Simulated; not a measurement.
# Sb2OsY6, PBE: a self-consistent calculation at fixed positions

Program: an electronic-structure code (development build), plane waves with its own PAW datasets. The cell is a known structure type with other elements put in, then strained and with its atoms displaced. It was generated, and needn't be a real material.

## Input

Lengths are in Å, energies in eV and positions fractional. Keys for the starting density, mixing and convergence are left out.

```yaml
crystal:
  lattice:
    - [4.111485, 7.21472, 0.054158]
    - [-4.078618, 7.195745, 0.07304]
    - [-0.009632, 0.037459, 4.262122]
  atoms:
    - { symbol: Sb, position: [0.331421, 0.31888, 0.010921] }
    - { symbol: Sb, position: [0.666254, 0.671356, 0.98913] }
    - { symbol: Os, position: [0.99437, 0.020351, 0.52003] }
    - { symbol: "Y", position: [0.599987, 0.388119, 0.486641] }
    - { symbol: "Y", position: [0.391127, 0.00102, 0.490833] }
    - { symbol: "Y", position: [0.975051, 0.617622, 0.509699] }
    - { symbol: "Y", position: [0.236587, 0.771124, 0.991364] }
    - { symbol: "Y", position: [0.751748, 0.992496, 0.995444] }
    - { symbol: "Y", position: [0.006278, 0.240468, 0.006223] }
kpoints:
  mp_grid: { grid: [3, 3, 4], shift: [0.0, 0.5, 0.5] }
magnetization:
  spin_polarized: false
scf:
  occupations: { method: fermi_dirac }
  lower_state_search: "off"
hamiltonian:
  pseudopotentials: { kind: paw }
  xc: pbe
basis:
  ecutwfc: 420
```

## Result

- Free energy: -47451.4035 eV per cell, -5272.3782 eV per atom (its zero depends on the PAW datasets)
- Energy extrapolated to zero smearing: -47451.2548 eV per cell
- Valence electrons: 112
- k-points at the start of the run: 18
- Spin: not polarised

Electrons near each atom are the smooth valence density's integral over a sphere (radii in Å: Sb 1.40, Os 1.40, Y 1.40). The spheres may overlap, only waves up to 11 Å⁻¹ are summed, and the values aren't ionic charges.

| Atom | Electrons |
|---|---|
| Sb 1 | 13.23 |
| Sb 2 | 13.25 |
| Os 3 | 14.76 |
| Y 4 | 8.78 |
| Y 5 | 8.84 |
| Y 6 | 8.80 |
| Y 7 | 8.92 |
| Y 8 | 8.93 |
| Y 9 | 8.99 |

Long-wave Fourier components of the smooth valence density, as its integral over the cell times exp(-iG·r), in electrons:

| h k l | d, Å | Re | Im |
|---|---|---|---|
| 1 1 0 | 7.204 | 2.95 | -2.41 |
| 1 0 0 | 7.134 | 5.86 | 1.12 |
| 0 1 0 | 7.106 | 8.89 | -1.65 |
| 0 0 1 | 4.262 | 10.6 | 1.28 |
| 2 1 0 | 4.152 | 16.0 | -0.56 |
| 1 2 0 | 4.135 | 18.3 | -3.80 |
| 1 -1 0 | 4.095 | 19.8 | -2.83 |
| 1 1 1 | 3.697 | -11.5 | 1.48 |
| 0 1 1 | 3.675 | -11.5 | 2.53 |
| 1 0 1 | 3.666 | -11.3 | 0.89 |
| 1 0 -1 | 3.651 | -9.05 | -3.68 |
| 1 1 -1 | 3.640 | -12.4 | -0.93 |
| 0 1 -1 | 3.634 | -6.82 | -0.10 |
| 2 2 0 | 3.602 | 6.33 | -2.64 |

This state isn't known to be the ground state.
